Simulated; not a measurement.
# EuGa2, HSE06: a self-consistent calculation at fixed positions

Program: an electronic-structure code (development build), plane waves with its own PAW datasets. The cell is a known structure type with other elements put in, at an estimated volume. It was generated, and needn't be a real material.

## Input

Lengths are in Å, energies in eV and positions fractional. Keys for the starting density, mixing and convergence are left out.

```yaml
crystal:
  lattice:
    - [4.36185451, 0.0, 0.0]
    - [-2.18092776, 3.77748101, 0.0]
    - [0.0, 0.0, 4.47917101]
  atoms:
    - { symbol: Eu, position: [0.0, 0.0, 0.0], spin: 7.0 }
    - { symbol: Ga, position: [0.6667, 0.3333, 0.5] }
    - { symbol: Ga, position: [0.3334, 0.6667, 0.5] }
kpoints:
  mp_grid: { grid: [3, 3, 2], shift: [0, 0, 0] }
magnetization:
  spin_polarized: true
scf:
  occupations: { method: fermi_dirac }
hamiltonian:
  pseudopotentials: { kind: paw }
  xc: hse06
basis:
  ecutwfc: 420
```

## Result

The hybrid ran on the mesh above. Its free energy and density were then corrected to a 5×5×4 mesh, by adding the change that a PBE run showed between the two meshes.

- Free energy: -16337.2173 eV per cell, -5445.7391 eV per atom (its zero depends on the PAW datasets)
- Valence electrons: 43
- k-points at the start of the run: 8
- Spin: collinear
- Total spin moment of the cell: about 7.0 μB

Electrons near each atom are the smooth valence density's integral over a sphere (radii in Å: Eu 1.40, Ga 1.40). The spheres may overlap, only waves up to 11 Å⁻¹ are summed, and the values aren't ionic charges. The spin moments are the program's own, from other spheres that don't overlap.

| Atom | Electrons | Spin moment, μB |
|---|---|---|
| Eu 1 | 14.85 | 6.97 |
| Ga 2 | 12.12 | 0.00 |
| Ga 3 | 12.12 | 0.00 |

Long-wave Fourier components of the smooth valence density, as its integral over the cell times exp(-iG·r), in electrons:

| h k l | d, Å | Re | Im |
|---|---|---|---|
| 0 0 1 | 4.479 | -8.91 | 0.00 |
| 0 1 0 | 3.777 | 1.34 | 0.00 |
| 1 0 0 | 3.777 | 1.34 | 0.00 |
| 1 -1 0 | 3.777 | 1.34 | 0.00 |
| 0 1 1 | 2.888 | 18.4 | 0.00 |
| 0 1 -1 | 2.888 | 18.4 | 0.00 |
| 1 0 1 | 2.888 | 18.4 | 0.00 |
| 1 0 -1 | 2.888 | 18.4 | 0.00 |
| 1 -1 1 | 2.888 | 18.4 | 0.00 |
| 1 -1 -1 | 2.888 | 18.4 | 0.00 |
| 0 0 2 | 2.240 | 22.2 | 0.00 |
| 1 1 0 | 2.181 | 21.6 | 0.00 |
| 1 -2 0 | 2.181 | 21.6 | 0.00 |
| 2 -1 0 | 2.181 | 21.6 | -0.01 |

This state isn't known to be the ground state.
